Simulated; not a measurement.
# O2S2La2Cu2, r2SCAN: a self-consistent calculation at fixed positions

Program: an electronic-structure code (development build), plane waves with its own PAW datasets. The cell is strained, with displaced atoms. It was generated, and needn't be a real material.

## Input

Lengths are in Å, energies in eV and positions fractional. Keys for the starting density, mixing and convergence are left out.

```yaml
crystal:
  lattice:
    - [3.977759, 0.027611, 0.02843]
    - [0.027611, 3.948161, -0.009688]
    - [0.060594, -0.020648, 8.516081]
  atoms:
    - { symbol: O, position: [0.271327, 0.786916, 0.990888] }
    - { symbol: O, position: [0.736481, 0.219762, 0.00554] }
    - { symbol: S, position: [0.225701, 0.225347, 0.668606] }
    - { symbol: S, position: [0.739036, 0.771606, 0.346967] }
    - { symbol: La, position: [0.268772, 0.290961, 0.157784] }
    - { symbol: La, position: [0.786008, 0.753056, 0.858806] }
    - { symbol: Cu, position: [0.205962, 0.806257, 0.49449] }
    - { symbol: Cu, position: [0.772734, 0.227829, 0.499883] }
kpoints:
  mp_grid: { grid: [5, 5, 2], shift: [0.5, 0.0, 0.0] }
magnetization:
  spin_polarized: true
scf:
  occupations: { method: fermi_dirac }
hamiltonian:
  pseudopotentials: { kind: paw }
  xc: r2scan
basis:
  ecutwfc: 500
```

## Result

- Free energy: -28752.7770 eV per cell, -3594.0971 eV per atom (its zero depends on the PAW datasets)
- Energy extrapolated to zero smearing: -28752.7770 eV per cell
- Valence electrons: 84
- k-points at the start of the run: 26
- Spin: collinear, with every site's spin moment under 0.01 μB

Electrons near each atom are the smooth valence density's integral over a sphere (radii in Å: O 0.95, S 1.32, La 1.40, Cu 1.40). The spheres may overlap, only waves up to 11 Å⁻¹ are summed, and the values aren't ionic charges.

| Atom | Electrons |
|---|---|
| O 1 | 5.77 |
| O 2 | 5.77 |
| S 3 | 5.49 |
| S 4 | 5.55 |
| La 5 | 8.24 |
| La 6 | 8.37 |
| Cu 7 | 18.81 |
| Cu 8 | 18.76 |

Long-wave Fourier components of the smooth valence density, as the integral over the cell of the density times exp(-iG·r), in electrons:

| h k l | d, Å | Re | Im |
|---|---|---|---|
| 0 0 1 | 8.515 | -19.4 | -0.77 |
| 0 0 2 | 4.258 | 36.2 | 2.17 |
| 1 0 0 | 3.977 | 6.57 | 0.41 |
| 0 1 0 | 3.948 | 9.77 | -0.68 |
| 1 0 1 | 3.623 | -9.94 | 1.65 |
| 0 1 -1 | 3.588 | -4.22 | -0.06 |
| 1 0 -1 | 3.584 | -4.82 | -2.23 |
| 0 1 1 | 3.575 | -9.15 | 2.18 |
| 1 0 2 | 2.927 | -5.07 | 2.68 |
| 0 1 -2 | 2.902 | 22.2 | -1.07 |
| 0 1 2 | 2.888 | -4.24 | 1.60 |
| 1 0 -2 | 2.886 | 14.5 | 0.65 |
| 0 0 3 | 2.838 | -21.8 | -0.86 |
| 1 1 0 | 2.822 | 25.2 | 0.10 |

This state isn't known to be the ground state.
